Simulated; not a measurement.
# Mg2TlLi, PBE: a self-consistent calculation at fixed positions

Program: an electronic-structure code (development build), plane waves with its own PAW datasets. The cell is strained, with displaced atoms. It was generated, and needn't be a real material.

## Input

Lengths are in Å, energies in eV and positions fractional. Keys for the starting density, mixing and convergence are left out.

```yaml
crystal:
  lattice:
    - [0.074941, 3.351092, 3.35813]
    - [3.38916, -0.011737, 3.444808]
    - [3.399347, 3.447956, -0.021924]
  atoms:
    - { symbol: Mg, position: [0.248779, 0.291875, 0.268378] }
    - { symbol: Mg, position: [0.752039, 0.764469, 0.771007] }
    - { symbol: Tl, position: [0.040667, 0.936886, 0.98313] }
    - { symbol: Li, position: [0.530822, 0.492813, 0.462422] }
kpoints:
  mp_grid: { grid: [5, 5, 5], shift: [0.0, 0.5, 0.5] }
magnetization:
  spin_polarized: false
scf:
  occupations: { method: fermi_dirac }
  lower_state_search: "off"
hamiltonian:
  pseudopotentials: { kind: paw }
  xc: pbe
basis:
  ecutwfc: 420
```

## Result

- Free energy: -15496.2506 eV per cell, -3874.0626 eV per atom (its zero depends on the PAW datasets)
- Energy extrapolated to zero smearing: -15496.2364 eV per cell
- Valence electrons: 36
- k-points at the start of the run: 63
- Spin: not polarised

Electrons near each atom are the smooth valence density's integral over a sphere (radii in Å: Mg 1.40, Tl 1.40, Li 1.40). The spheres may overlap, only waves up to 11 Å⁻¹ are summed, and the values aren't ionic charges.

| Atom | Electrons |
|---|---|
| Mg 1 | 9.01 |
| Mg 2 | 9.00 |
| Tl 3 | 11.55 |
| Li 4 | 2.69 |

Long-wave Fourier components of the smooth valence density, as its integral over the cell times exp(-iG·r), in electrons:

| h k l | d, Å | Re | Im |
|---|---|---|---|
| 0 0 1 | 3.964 | 6.91 | 0.41 |
| 0 1 0 | 3.948 | 4.70 | 3.58 |
| 1 1 1 | 3.932 | 7.51 | 1.65 |
| 1 0 0 | 3.817 | 6.49 | -1.78 |
| 1 1 0 | 3.411 | -4.91 | 3.48 |
| 1 0 1 | 3.403 | -5.07 | 0.80 |
| 0 1 1 | 3.356 | -5.48 | 8.69 |
| 0 1 -1 | 2.449 | 19.4 | 0.50 |
| 1 1 2 | 2.421 | 17.9 | -2.98 |
| 1 2 1 | 2.416 | 16.9 | -2.53 |
| 2 1 1 | 2.371 | 18.6 | -4.01 |
| 1 0 -1 | 2.369 | 18.6 | -0.90 |
| 1 -1 0 | 2.359 | 17.8 | -1.20 |
| 1 0 2 | 2.079 | 2.20 | -0.52 |

This state isn't known to be the ground state.
